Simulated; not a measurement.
# Fe4W4O8, a composed functional: a self-consistent calculation at fixed positions

Program: an electronic-structure code (development build), plane waves with its own PAW datasets. The cell is a known structure type with other elements put in, then strained and with its atoms displaced. It was generated, and needn't be a real material.

## Input

Lengths are in Å, energies in eV and positions fractional. Keys for the starting density, mixing and convergence are left out.

```yaml
crystal:
  lattice:
    - [5.4354, 0.13061, -0.005461]
    - [0.164322, 6.994659, 0.041773]
    - [-0.005177, 0.031476, 5.245268]
  atoms:
    - { symbol: Fe, position: [0.066555, 0.133436, 0.00019] }
    - { symbol: Fe, position: [0.929525, 0.870118, 0.497423] }
    - { symbol: Fe, position: [0.428732, 0.619785, 0.501777] }
    - { symbol: Fe, position: [0.569104, 0.371442, 0.999611] }
    - { symbol: W, position: [0.392228, 0.135763, 0.496329] }
    - { symbol: W, position: [0.607007, 0.867451, 0.987028] }
    - { symbol: W, position: [0.097335, 0.636922, 0.000643] }
    - { symbol: W, position: [0.898688, 0.358078, 0.497931] }
    - { symbol: O, position: [0.041277, 0.097234, 0.337647] }
    - { symbol: O, position: [0.955723, 0.90574, 0.834252] }
    - { symbol: O, position: [0.448083, 0.590342, 0.829101] }
    - { symbol: O, position: [0.551783, 0.390829, 0.323843] }
    - { symbol: O, position: [0.381979, 0.123763, 0.907544] }
    - { symbol: O, position: [0.617912, 0.862473, 0.392083] }
    - { symbol: O, position: [0.110705, 0.620506, 0.408622] }
    - { symbol: O, position: [0.880511, 0.377586, 0.898069] }
kpoints:
  mp_grid: { grid: [4, 3, 4], shift: [0.0, 0.0, 0.5] }
magnetization:
  spin_polarized: false
scf:
  occupations: { method: fermi_dirac }
  lower_state_search: "off"
hamiltonian:
  pseudopotentials: { kind: paw }
  xc: { exchange: { rpbe: 0.58, rpw86: 0.42 }, correlation: pbe }
basis:
  ecutwfc: 420
```

## Result

- Free energy: -64216.7235 eV per cell, -4013.5452 eV per atom (its zero depends on the PAW datasets)
- Energy extrapolated to zero smearing: -64216.4294 eV per cell
- Valence electrons: 168
- k-points at the start of the run: 24
- Spin: not polarised

Electrons near each atom are the smooth valence density's integral over a sphere (radii in Å: Fe 1.40, W 1.40, O 0.95). The spheres may overlap, only waves up to 11 Å⁻¹ are summed, and the values aren't ionic charges.

| Atom | Electrons |
|---|---|
| Fe 1 | 16.74 |
| Fe 2 | 16.75 |
| Fe 3 | 16.77 |
| Fe 4 | 17.05 |
| W 5 | 12.20 |
| W 6 | 12.22 |
| W 7 | 12.21 |
| W 8 | 12.28 |
| O 9 | 5.79 |
| O 10 | 5.78 |
| O 11 | 5.80 |
| O 12 | 5.82 |
| O 13 | 5.72 |
| O 14 | 5.70 |
| O 15 | 5.72 |
| O 16 | 5.74 |

Long-wave Fourier components of the smooth valence density, as its integral over the cell times exp(-iG·r), in electrons:

| h k l | d, Å | Re | Im |
|---|---|---|---|
| 0 1 0 | 6.988 | -0.67 | -1.55 |
| 1 0 0 | 5.431 | 1.12 | 0.65 |
| 0 0 1 | 5.245 | 0.13 | 0.26 |
| 1 1 0 | 4.390 | 17.8 | 1.11 |
| 0 1 1 | 4.219 | -1.96 | -14.8 |
| 1 -1 0 | 4.193 | 19.0 | 0.08 |
| 0 1 -1 | 4.171 | 2.89 | -14.4 |
| 1 0 -1 | 3.777 | -0.84 | 1.30 |
| 1 0 1 | 3.768 | -0.20 | 0.41 |
| 0 2 0 | 3.494 | -0.81 | 0.25 |
| 1 1 1 | 3.376 | 0.91 | -5.89 |
| 1 1 -1 | 3.357 | -2.01 | -6.41 |
| 1 -1 -1 | 3.290 | -0.96 | -6.59 |
| 1 -1 1 | 3.260 | -0.65 | -6.79 |

This state isn't known to be the ground state.
